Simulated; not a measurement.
# Sr2Cl4, PBE: a self-consistent calculation at fixed positions

Program: an electronic-structure code (development build), plane waves with its own PAW datasets. The cell is strained, with displaced atoms. It was generated, and needn't be a real material.

## Input

Lengths are in Å, energies in eV and positions fractional. Keys for the starting density, mixing and convergence are left out.

```yaml
crystal:
  lattice:
    - [-3.525174, 7.044588, 3.570984]
    - [3.488392, -0.027573, 3.589349]
    - [3.36857, 3.397867, 0.092249]
  atoms:
    - { symbol: Sr, position: [0.002284, 0.96954, 0.002103] }
    - { symbol: Sr, position: [0.493755, 0.488675, 0.030582] }
    - { symbol: Cl, position: [0.130093, 0.371948, 0.193992] }
    - { symbol: Cl, position: [0.620716, 0.865964, 0.257825] }
    - { symbol: Cl, position: [0.365826, 0.08246, 0.794832] }
    - { symbol: Cl, position: [0.88627, 0.60889, 0.758205] }
kpoints:
  mp_grid: { grid: [3, 4, 5], shift: [0.5, 0.0, 0.5] }
magnetization:
  spin_polarized: false
scf:
  occupations: { method: fermi_dirac }
  lower_state_search: "off"
hamiltonian:
  pseudopotentials: { kind: paw }
  xc: pbe
basis:
  ecutwfc: 420
```

## Result

- Free energy: -11421.2696 eV per cell, -1903.5449 eV per atom (its zero depends on the PAW datasets)
- Energy extrapolated to zero smearing: -11421.2696 eV per cell
- Valence electrons: 48
- k-points at the start of the run: 31
- Spin: not polarised

Electrons near each atom are the smooth valence density's integral over a sphere (radii in Å: Sr 1.40, Cl 1.28). The spheres may overlap, only waves up to 11 Å⁻¹ are summed, and the values aren't ionic charges.

| Atom | Electrons |
|---|---|
| Sr 1 | 7.98 |
| Sr 2 | 7.97 |
| Cl 3 | 6.27 |
| Cl 4 | 6.26 |
| Cl 5 | 6.27 |
| Cl 6 | 6.26 |

Long-wave Fourier components of the smooth valence density, as its integral over the cell times exp(-iG·r), in electrons:

| h k l | d, Å | Re | Im |
|---|---|---|---|
| 1 0 0 | 8.129 | 0.33 | -1.33 |
| 0 1 0 | 4.269 | 0.25 | 1.61 |
| 0 1 1 | 4.152 | -0.85 | 0.15 |
| 1 0 1 | 4.099 | 1.02 | -0.53 |
| 1 -1 0 | 4.080 | 10.8 | -1.29 |
| 2 0 0 | 4.064 | 12.4 | 0.24 |
| 1 1 1 | 4.033 | 10.5 | 0.23 |
| 0 0 1 | 3.894 | 14.8 | -1.11 |
| 1 1 0 | 3.537 | -6.37 | -0.26 |
| 2 0 1 | 3.464 | -6.04 | -0.56 |
| 1 -1 -1 | 3.434 | -6.02 | 1.63 |
| 2 1 1 | 3.240 | -1.38 | 0.96 |
| 2 -1 0 | 3.235 | -0.19 | -1.57 |
| 1 0 -1 | 3.121 | 0.37 | -3.59 |

This state isn't known to be the ground state.
